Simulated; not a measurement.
# Ce2Cd2Cs2Se6, PBE: a self-consistent calculation at fixed positions

Program: an electronic-structure code (development build), plane waves with its own PAW datasets. The cell is a slab in vacuum. It was generated, and needn't be a real material.

## Input

Lengths are in Å, energies in eV and positions fractional. Keys for the starting density, mixing and convergence are left out.

```yaml
crystal:
  lattice:
    - [4.359632, 0.0, 0.0]
    - [0.199791, 11.562268, 0.0]
    - [0.0, 0.0, 17.220362]
  atoms:
    - { symbol: Ce, position: [0.364462, 0.015923, 0.365932] }
    - { symbol: Ce, position: [0.437813, 0.505162, 0.375101] }
    - { symbol: Cd, position: [0.880557, 0.261791, 0.398736] }
    - { symbol: Cd, position: [0.955858, 0.769663, 0.333528] }
    - { symbol: Cs, position: [0.942822, 0.284634, 0.141719] }
    - { symbol: Cs, position: [0.463666, 0.760526, 0.149919] }
    - { symbol: Se, position: [0.346741, 0.289762, 0.333058] }
    - { symbol: Se, position: [0.413103, 0.742207, 0.421142] }
    - { symbol: Se, position: [0.44606, 0.048738, 0.008988] }
    - { symbol: Se, position: [0.861556, 0.548997, 0.239814] }
    - { symbol: Se, position: [0.92058, 0.904052, 0.260617] }
    - { symbol: Se, position: [0.418348, 0.4624, 0.022703] }
kpoints:
  mp_grid: { grid: [4, 2, 1], shift: [0.5, 0.0, 0.0] }
magnetization:
  spin_polarized: false
scf:
  occupations: { method: fermi_dirac }
  lower_state_search: "off"
hamiltonian:
  pseudopotentials: { kind: paw }
  xc: pbe
basis:
  ecutwfc: 420
```

## Result

- Free energy: -73817.7668 eV per cell, -6151.4806 eV per atom (its zero depends on the PAW datasets)
- Energy extrapolated to zero smearing: -73817.2401 eV per cell
- Valence electrons: 178
- k-points at the start of the run: 4
- Spin: not polarised

Electrons near each atom are the smooth valence density's integral over a sphere (radii in Å: Ce 1.40, Cd 1.40, Cs 1.40, Se 1.40). The spheres may overlap, only waves up to 11 Å⁻¹ are summed, and the values aren't ionic charges.

| Atom | Electrons |
|---|---|
| Ce 1 | 9.23 |
| Ce 2 | 9.34 |
| Cd 3 | 18.88 |
| Cd 4 | 19.35 |
| Cs 5 | 6.68 |
| Cs 6 | 6.70 |
| Se 7 | 15.29 |
| Se 8 | 15.08 |
| Se 9 | 14.58 |
| Se 10 | 14.89 |
| Se 11 | 15.74 |
| Se 12 | 14.63 |

Long-wave Fourier components of the smooth valence density, as its integral over the cell times exp(-iG·r), in electrons:

| h k l | d, Å | Re | Im |
|---|---|---|---|
| 0 0 1 | 17.220 | -21.2 | -115 |
| 0 1 0 | 11.562 | -7.32 | 4.93 |
| 0 1 1 | 9.599 | 12.1 | -2.16 |
| 0 1 -1 | 9.599 | -11.6 | -14.9 |
| 0 0 2 | 8.610 | -8.78 | 60.4 |
| 0 1 2 | 6.906 | 1.60 | -16.7 |
| 0 1 -2 | 6.906 | 0.84 | -24.0 |
| 0 2 0 | 5.781 | -14.8 | 16.9 |
| 0 0 3 | 5.740 | 65.5 | -27.2 |
| 0 2 1 | 5.481 | 63.8 | 14.3 |
| 0 2 -1 | 5.481 | 29.9 | -26.0 |
| 0 1 3 | 5.141 | -11.9 | -5.70 |
| 0 1 -3 | 5.141 | 22.9 | -15.5 |
| 0 2 2 | 4.800 | 2.99 | -44.1 |

This state isn't known to be the ground state.
